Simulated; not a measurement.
# Co2O6La2, r2SCAN +U: a self-consistent calculation at fixed positions

Program: an electronic-structure code (development build), plane waves with its own PAW datasets. The cell is a known structure type with other elements put in, at an estimated volume. It was generated, and needn't be a real material.

## Input

Lengths are in Å, energies in eV and positions fractional. Keys for the starting density, mixing and convergence are left out.

```yaml
crystal:
  lattice:
    - [3.90519088, 0.0, 0.0]
    - [0.0, 3.90519088, 0.0]
    - [0.0, 0.0, 7.81038177]
  atoms:
    - { symbol: Co, position: [0.0, 0.0, 0.0], spin: 4.0 }
    - { symbol: Co, position: [0.0, 0.0, 0.5], spin: -4.0 }
    - { symbol: O, position: [0.5, 0.0, 0.0] }
    - { symbol: O, position: [0.5, 0.0, 0.5] }
    - { symbol: O, position: [0.0, 0.5, 0.0] }
    - { symbol: O, position: [0.0, 0.5, 0.5] }
    - { symbol: O, position: [0.0, 0.0, 0.25] }
    - { symbol: O, position: [0.0, 0.0, 0.75] }
    - { symbol: La, position: [0.5, 0.5, 0.25] }
    - { symbol: La, position: [0.5, 0.5, 0.75] }
kpoints:
  mp_grid: { grid: [5, 5, 3], shift: [0.0, 0.0, 0.0] }
magnetization:
  spin_polarized: true
scf:
  occupations: { method: fermi_dirac, width: 0.0131 }
hamiltonian:
  pseudopotentials: { kind: paw }
  xc: r2scan
  hubbard:
    projectors: all-electron-ortho-atomic
    sites: [{ species: Co, l: d, u_eff: 6.86 }]
basis:
  ecutwfc: 500
```

## Result

- Free energy: -26208.4708 eV per cell, -2620.8471 eV per atom (its zero depends on the PAW datasets)
- Energy extrapolated to zero smearing: -26208.4697 eV per cell
- Valence electrons: 92
- k-points at the start of the run: 38 (the crystal's symmetry wasn't imposed)
- Spin: collinear
- Total spin moment of the cell: about -4.0 μB

Electrons near each atom are the smooth valence density's integral over a sphere (radii in Å: Co 1.39, O 0.95, La 1.40). The spheres may overlap, only waves up to 11 Å⁻¹ are summed, and the values aren't ionic charges. The spin moments are the program's own, from other spheres that don't overlap.

| Atom | Electrons | Spin moment, μB |
|---|---|---|
| Co 1 | 17.38 | -2.29 |
| Co 2 | 17.38 | -2.29 |
| O 3 | 5.71 | 0.17 |
| O 4 | 5.71 | 0.17 |
| O 5 | 5.71 | 0.17 |
| O 6 | 5.71 | 0.17 |
| O 7 | 5.72 | 0.15 |
| O 8 | 5.72 | 0.15 |
| La 9 | 8.03 | -0.01 |
| La 10 | 8.03 | -0.01 |

Long-wave Fourier components of the smooth valence density, as its integral over the cell times exp(-iG·r), in electrons:

| h k l | d, Å | Re | Im |
|---|---|---|---|
| 0 0 2 | 3.905 | 26.5 | 0.00 |
| 0 1 0 | 3.905 | 26.5 | 0.00 |
| 1 0 0 | 3.905 | 26.5 | 0.00 |
| 1 0 1 | 3.493 | -0.02 | 0.00 |
| 1 0 -1 | 3.493 | 0.02 | 0.00 |
| 0 1 2 | 2.761 | 22.0 | 0.00 |
| 0 1 -2 | 2.761 | 21.9 | 0.00 |
| 1 0 2 | 2.761 | 22.0 | 0.00 |
| 1 0 -2 | 2.761 | 22.0 | 0.00 |
| 1 1 0 | 2.761 | 22.0 | 0.00 |
| 1 -1 0 | 2.761 | 22.0 | 0.00 |
| 1 1 1 | 2.603 | -0.06 | 0.00 |
| 1 1 -1 | 2.603 | -0.04 | 0.00 |
| 1 -1 1 | 2.603 | 0.04 | 0.00 |

This state isn't known to be the ground state.
